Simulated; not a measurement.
# RhZr, a composed functional: a self-consistent calculation at fixed positions

Program: an electronic-structure code (development build), plane waves with its own PAW datasets. The cell matches entry 1523941 of the Crystallography Open Database, at 1.037 times its volume per atom.

## Input

Lengths are in Å, energies in eV and positions fractional. Keys for the starting density, mixing and convergence are left out.

```yaml
crystal:
  lattice:
    - [3.29455403, 0.0, 0.0]
    - [0.0, 3.29455403, 0.0]
    - [0.0, 0.0, 3.29455403]
  atoms:
    - { symbol: Rh, position: [0.0, 0.0, 0.0], spin: 1.0 }
    - { symbol: Zr, position: [0.5, 0.5, 0.5] }
kpoints:
  mp_grid: { grid: [3, 3, 3], shift: [0, 0, 0] }
magnetization:
  spin_polarized: true
scf:
  occupations: { method: fermi_dirac, width: 0.0379 }
hamiltonian:
  pseudopotentials: { kind: paw }
  xc: { preset: r2scan0, exx: 0.089 }
basis:
  ecutwfc: 500
```

## Result

The hybrid ran on the mesh above. Its free energy and density were then corrected to a 6×6×6 mesh, by adding the change that an r2SCAN run showed between the two meshes.

- Free energy: -10611.1288 eV per cell, -5305.5644 eV per atom (its zero depends on the PAW datasets)
- Valence electrons: 29
- k-points at the start of the run: 4
- Spin: collinear
- Total spin moment of the cell: about 0.6 μB

Electrons near each atom are the smooth valence density's integral over a sphere (radii in Å: Rh 1.40, Zr 1.40). The spheres may overlap, only waves up to 11 Å⁻¹ are summed, and the values aren't ionic charges. The spin moments are the program's own, from other spheres that don't overlap.

| Atom | Electrons | Spin moment, μB |
|---|---|---|
| Rh 1 | 16.38 | 0.38 |
| Zr 2 | 10.00 | 0.15 |

Long-wave Fourier components of the smooth valence density, as its integral over the cell times exp(-iG·r), in electrons:

| h k l | d, Å | Re | Im |
|---|---|---|---|
| 0 0 1 | 3.295 | 5.07 | 0.00 |
| 0 1 0 | 3.295 | 5.07 | 0.00 |
| 1 0 0 | 3.295 | 5.07 | 0.00 |
| 0 1 1 | 2.330 | 12.3 | 0.00 |
| 0 1 -1 | 2.330 | 12.3 | 0.00 |
| 1 0 1 | 2.330 | 12.3 | 0.00 |
| 1 0 -1 | 2.330 | 12.3 | 0.00 |
| 1 1 0 | 2.330 | 12.3 | 0.00 |
| 1 -1 0 | 2.330 | 12.3 | 0.00 |
| 1 1 1 | 1.902 | 3.20 | 0.00 |
| 1 1 -1 | 1.902 | 3.20 | 0.00 |
| 1 -1 1 | 1.902 | 3.20 | 0.00 |
| 1 -1 -1 | 1.902 | 3.20 | 0.00 |
| 0 0 2 | 1.647 | 6.60 | 0.00 |

This state isn't known to be the ground state.
